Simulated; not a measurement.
# Ag4Ga4O8, a composed functional: a self-consistent calculation at fixed positions

Program: an electronic-structure code (development build), plane waves with its own PAW datasets. The cell matches entry 1562113 of the Crystallography Open Database, at 1.002 times its volume per atom.

## Input

Lengths are in Å, energies in eV and positions fractional. Keys for the starting density, mixing and convergence are left out.

```yaml
crystal:
  lattice:
    - [5.564743, 0.0, 0.0]
    - [0.0, 7.151336, 0.0]
    - [0.0, 0.0, 5.471693]
  atoms:
    - { symbol: Ag, position: [0.4498, 0.1246, 0.4947] }
    - { symbol: Ag, position: [0.5502, 0.8754, 0.9947] }
    - { symbol: Ag, position: [0.0502, 0.6246, 0.9947] }
    - { symbol: Ag, position: [0.9498, 0.3754, 0.4947] }
    - { symbol: Ga, position: [0.0615, 0.1242, 0.996] }
    - { symbol: Ga, position: [0.9385, 0.8758, 0.496] }
    - { symbol: Ga, position: [0.4385, 0.6242, 0.496] }
    - { symbol: Ga, position: [0.5615, 0.3758, 0.996] }
    - { symbol: O, position: [0.3782, 0.1733, 0.9261] }
    - { symbol: O, position: [0.6218, 0.8267, 0.4261] }
    - { symbol: O, position: [0.1218, 0.6733, 0.4261] }
    - { symbol: O, position: [0.8782, 0.3267, 0.9261] }
    - { symbol: O, position: [0.0423, 0.0833, 0.3317] }
    - { symbol: O, position: [0.9577, 0.9167, 0.8317] }
    - { symbol: O, position: [0.4577, 0.5833, 0.8317] }
    - { symbol: O, position: [0.5423, 0.4167, 0.3317] }
kpoints:
  mp_grid: { grid: [3, 3, 4], shift: [0.5, 0.5, 0.5] }
magnetization:
  spin_polarized: false
scf:
  occupations: { method: cold, width: 0.0132 }
  lower_state_search: "off"
hamiltonian:
  pseudopotentials: { kind: paw }
  xc: { exchange: r2scan, correlation: pbe }
basis:
  ecutwfc: 500
```

## Result

- Free energy: -50123.0141 eV per cell, -3132.6884 eV per atom (its zero depends on the PAW datasets)
- Energy extrapolated to zero smearing: -50123.0141 eV per cell
- Valence electrons: 176
- k-points at the start of the run: 8
- Spin: not polarised

Electrons near each atom are the smooth valence density's integral over a sphere (radii in Å: Ag 1.40, Ga 1.40, O 0.95). The spheres may overlap, only waves up to 11 Å⁻¹ are summed, and the values aren't ionic charges.

| Atom | Electrons |
|---|---|
| Ag 1 | 17.91 |
| Ag 2 | 17.91 |
| Ag 3 | 17.91 |
| Ag 4 | 17.91 |
| Ga 5 | 13.40 |
| Ga 6 | 13.40 |
| Ga 7 | 13.40 |
| Ga 8 | 13.40 |
| O 9 | 5.79 |
| O 10 | 5.79 |
| O 11 | 5.79 |
| O 12 | 5.79 |
| O 13 | 5.77 |
| O 14 | 5.77 |
| O 15 | 5.77 |
| O 16 | 5.77 |

Long-wave Fourier components of the smooth valence density, as its integral over the cell times exp(-iG·r), in electrons:

| h k l | d, Å | Re | Im |
|---|---|---|---|
| 1 1 0 | 4.392 | -3.34 | 0.00 |
| 1 -1 0 | 4.392 | -3.34 | 0.00 |
| 0 1 1 | 4.346 | -1.54 | 2.37 |
| 0 1 -1 | 4.346 | 1.54 | 2.37 |
| 0 2 0 | 3.576 | -0.71 | 0.00 |
| 1 1 1 | 3.425 | -1.26 | -1.52 |
| 1 1 -1 | 3.425 | 1.26 | -1.52 |
| 1 -1 1 | 3.425 | -1.26 | -1.52 |
| 1 -1 -1 | 3.425 | 1.26 | -1.52 |
| 1 2 0 | 3.008 | -43.9 | 0.00 |
| 1 -2 0 | 3.008 | 43.9 | 0.00 |
| 2 0 0 | 2.782 | 79.1 | 0.00 |
| 0 0 2 | 2.736 | 82.8 | 33.2 |
| 1 2 1 | 2.636 | -14.2 | -59.2 |

This state isn't known to be the ground state.
